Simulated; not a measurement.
# PdLi2O2, PBE: a self-consistent calculation at fixed positions

Program: an electronic-structure code (development build), plane waves with its own PAW datasets. The cell is strained, with displaced atoms. It was generated, and needn't be a real material.

## Input

Lengths are in Å, energies in eV and positions fractional. Keys for the starting density, mixing and convergence are left out.

```yaml
crystal:
  lattice:
    - [-0.023783, 2.907376, 0.024453]
    - [3.630688, -0.029898, -0.015433]
    - [1.822752, 1.400297, -4.628311]
  atoms:
    - { symbol: Pd, position: [0.004877, 0.99273, 0.994104] }
    - { symbol: Li, position: [0.282169, 0.275922, 0.466758] }
    - { symbol: Li, position: [0.756914, 0.73105, 0.518423] }
    - { symbol: O, position: [0.628933, 0.145901, 0.720092] }
    - { symbol: O, position: [0.366663, 0.868724, 0.278284] }
kpoints:
  mp_grid: { grid: [6, 5, 4], shift: [0.5, 0.0, 0.0] }
magnetization:
  spin_polarized: false
scf:
  occupations: { method: fermi_dirac }
  lower_state_search: "off"
hamiltonian:
  pseudopotentials: { kind: paw }
  xc: pbe
basis:
  ecutwfc: 420
```

## Result

- Free energy: -8518.0826 eV per cell, -1703.6165 eV per atom (its zero depends on the PAW datasets)
- Energy extrapolated to zero smearing: -8518.0825 eV per cell
- Valence electrons: 36
- k-points at the start of the run: 60
- Spin: not polarised

Electrons near each atom are the smooth valence density's integral over a sphere (radii in Å: Pd 1.40, Li 1.40, O 0.95). The spheres may overlap, only waves up to 11 Å⁻¹ are summed, and the values aren't ionic charges.

| Atom | Electrons |
|---|---|
| Pd 1 | 18.05 |
| Li 2 | 4.13 |
| Li 3 | 4.22 |
| O 4 | 5.81 |
| O 5 | 5.80 |

Long-wave Fourier components of the smooth valence density, as the integral over the cell of the density times exp(-iG·r), in electrons:

| h k l | d, Å | Re | Im |
|---|---|---|---|
| 0 0 1 | 4.632 | 8.18 | 0.32 |
| 0 1 1 | 3.389 | 18.5 | 0.77 |
| 0 1 0 | 3.371 | 18.0 | 0.31 |
| 1 0 0 | 2.787 | 4.89 | -0.39 |
| 1 0 1 | 2.760 | 5.56 | 0.00 |
| 0 1 2 | 2.362 | 3.15 | 1.37 |
| 0 1 -1 | 2.343 | 3.62 | 0.34 |
| 0 0 2 | 2.316 | 5.48 | 0.90 |
| 1 -1 0 | 2.287 | 4.97 | -1.45 |
| 1 1 1 | 2.251 | 4.91 | 0.33 |
| 1 0 -1 | 2.134 | 14.7 | -0.63 |
| 1 0 2 | 2.099 | 14.7 | 0.48 |
| 1 -1 -1 | 2.066 | 5.65 | -0.38 |
| 1 -1 1 | 2.036 | 6.15 | -0.04 |

This state isn't known to be the ground state.
